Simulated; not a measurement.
# Se8Ta4, PBE: a self-consistent calculation at fixed positions

Program: an electronic-structure code (development build), plane waves with its own PAW datasets. The cell is a crystal's, with a point defect. It was generated, and needn't be a real material.

## Input

Lengths are in Å, energies in eV and positions fractional. Keys for the starting density, mixing and convergence are left out.

```yaml
crystal:
  lattice:
    - [1.76169, 3.052831, -0.017596]
    - [-1.821282, 3.087237, -0.01006]
    - [-0.054853, -0.116219, 24.829319]
  atoms:
    - { symbol: Se, position: [0.321383, 0.336597, 0.683464] }
    - { symbol: Ta, position: [0.652044, 0.659156, 0.18243] }
    - { symbol: Se, position: [0.323078, 0.334889, 0.816521] }
    - { symbol: Se, position: [0.675648, 0.651952, 0.314705] }
    - { symbol: Se, position: [0.34166, 0.31178, 0.066214] }
    - { symbol: Se, position: [0.645332, 0.684169, 0.565173] }
    - { symbol: Se, position: [0.337211, 0.331153, 0.435244] }
    - { symbol: Se, position: [0.654324, 0.679045, 0.934286] }
    - { symbol: Ta, position: [0.992998, 0.00805, 0.003698] }
    - { symbol: Ta, position: [0.982423, 0.993909, 0.501722] }
    - { symbol: Ta, position: [0.008489, 0.002393, 0.250618] }
    - { symbol: Se, position: [0.00505, 0.986904, 0.747921] }
kpoints:
  mp_grid: { grid: [6, 6, 1], shift: [0.0, 0.0, 0.5] }
magnetization:
  spin_polarized: false
scf:
  occupations: { method: fermi_dirac }
  lower_state_search: "off"
hamiltonian:
  pseudopotentials: { kind: paw }
  xc: pbe
basis:
  ecutwfc: 420
```

## Result

- Free energy: -83483.1880 eV per cell, -6956.9323 eV per atom (its zero depends on the PAW datasets)
- Energy extrapolated to zero smearing: -83483.0565 eV per cell
- Valence electrons: 180
- k-points at the start of the run: 20
- Spin: not polarised

Electrons near each atom are the smooth valence density's integral over a sphere (radii in Å: Se 1.40, Ta 1.40). The spheres may overlap, only waves up to 11 Å⁻¹ are summed, and the values aren't ionic charges.

| Atom | Electrons |
|---|---|
| Se 1 | 14.94 |
| Ta 2 | 11.17 |
| Se 3 | 14.87 |
| Se 4 | 15.12 |
| Se 5 | 15.23 |
| Se 6 | 15.18 |
| Se 7 | 15.11 |
| Se 8 | 15.03 |
| Ta 9 | 11.15 |
| Ta 10 | 11.18 |
| Ta 11 | 11.46 |
| Se 12 | 14.92 |

Long-wave Fourier components of the smooth valence density, as its integral over the cell times exp(-iG·r), in electrons:

| h k l | d, Å | Re | Im |
|---|---|---|---|
| 0 0 1 | 24.828 | -1.34 | 5.61 |
| 0 0 2 | 12.414 | -0.60 | 0.77 |
| 0 0 3 | 8.276 | 3.12 | -4.34 |
| 0 0 4 | 6.207 | 37.3 | -4.44 |
| 0 0 5 | 4.966 | -5.52 | 0.59 |
| 0 0 6 | 4.138 | -6.50 | 0.90 |
| 0 0 7 | 3.547 | 2.74 | -0.41 |
| 0 1 0 | 3.120 | -8.89 | -3.39 |
| 0 0 8 | 3.103 | -52.6 | -0.59 |
| 0 1 -1 | 3.096 | -12.0 | -5.53 |
| 0 1 1 | 3.096 | 15.6 | 0.36 |
| 1 1 0 | 3.070 | -11.2 | 3.03 |
| 1 0 0 | 3.068 | -12.1 | -5.03 |
| 1 1 -1 | 3.050 | 17.2 | -0.57 |

This state isn't known to be the ground state.
